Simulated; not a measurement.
# YPd2Si2, HSE06: a self-consistent calculation at fixed positions

Program: an electronic-structure code (development build), plane waves with its own PAW datasets. The cell matches entry 1539347 of the Crystallography Open Database, at 1.010 times its volume per atom.

## Input

Lengths are in Å, energies in eV and positions fractional. Keys for the starting density, mixing and convergence are left out.

```yaml
crystal:
  lattice:
    - [-2.0694624, 2.0694624, 4.93761186]
    - [2.0694624, -2.0694624, 4.93761186]
    - [2.0694624, 2.0694624, -4.93761186]
  atoms:
    - { symbol: "Y", position: [0.0, 0.0, 0.0] }
    - { symbol: Pd, position: [0.75, 0.25, 0.5] }
    - { symbol: Pd, position: [0.25, 0.75, 0.5] }
    - { symbol: Si, position: [0.375, 0.375, 0.0] }
    - { symbol: Si, position: [0.625, 0.625, 0.0] }
kpoints:
  mp_grid: { grid: [3, 3, 4], shift: [0, 0, 0] }
magnetization:
  spin_polarized: false
scf:
  occupations: { method: fermi_dirac }
hamiltonian:
  pseudopotentials: { kind: paw }
  xc: hse06
basis:
  ecutwfc: 420
```

## Result

The hybrid ran on the mesh above. Its free energy and density were then corrected to a 5×5×6 mesh, by adding the change that a PBE run showed between the two meshes.

- Free energy: -19079.4050 eV per cell, -3815.8810 eV per atom (its zero depends on the PAW datasets)
- Valence electrons: 55
- k-points at the start of the run: 14
- Spin: not polarised

Electrons near each atom are the smooth valence density's integral over a sphere (radii in Å: Y 1.40, Pd 1.40, Si 1.40). The spheres may overlap, only waves up to 11 Å⁻¹ are summed, and the values aren't ionic charges.

| Atom | Electrons |
|---|---|
| Y 1 | 8.76 |
| Pd 2 | 17.70 |
| Pd 3 | 17.70 |
| Si 4 | 3.72 |
| Si 5 | 3.72 |

Long-wave Fourier components of the smooth valence density, as its integral over the cell times exp(-iG·r), in electrons:

| h k l | d, Å | Re | Im |
|---|---|---|---|
| 1 1 -1 | 4.938 | -22.4 | 0.00 |
| 0 1 0 | 3.817 | 4.02 | 0.00 |
| 0 1 -1 | 3.817 | 4.02 | 0.00 |
| 1 0 0 | 3.817 | 4.02 | 0.00 |
| 1 0 -1 | 3.817 | 4.02 | 0.00 |
| 0 0 1 | 2.927 | -16.0 | 0.00 |
| 1 -1 0 | 2.927 | -16.0 | 0.00 |
| 1 2 -2 | 2.576 | 5.10 | 0.00 |
| 1 2 -1 | 2.576 | 5.09 | 0.00 |
| 2 1 -2 | 2.576 | 5.10 | 0.00 |
| 2 1 -1 | 2.576 | 5.09 | 0.00 |
| 2 0 -1 | 2.518 | 24.0 | 0.00 |
| 0 2 -1 | 2.518 | 24.0 | 0.00 |
| 1 1 0 | 2.518 | 24.0 | 0.00 |

This state isn't known to be the ground state.
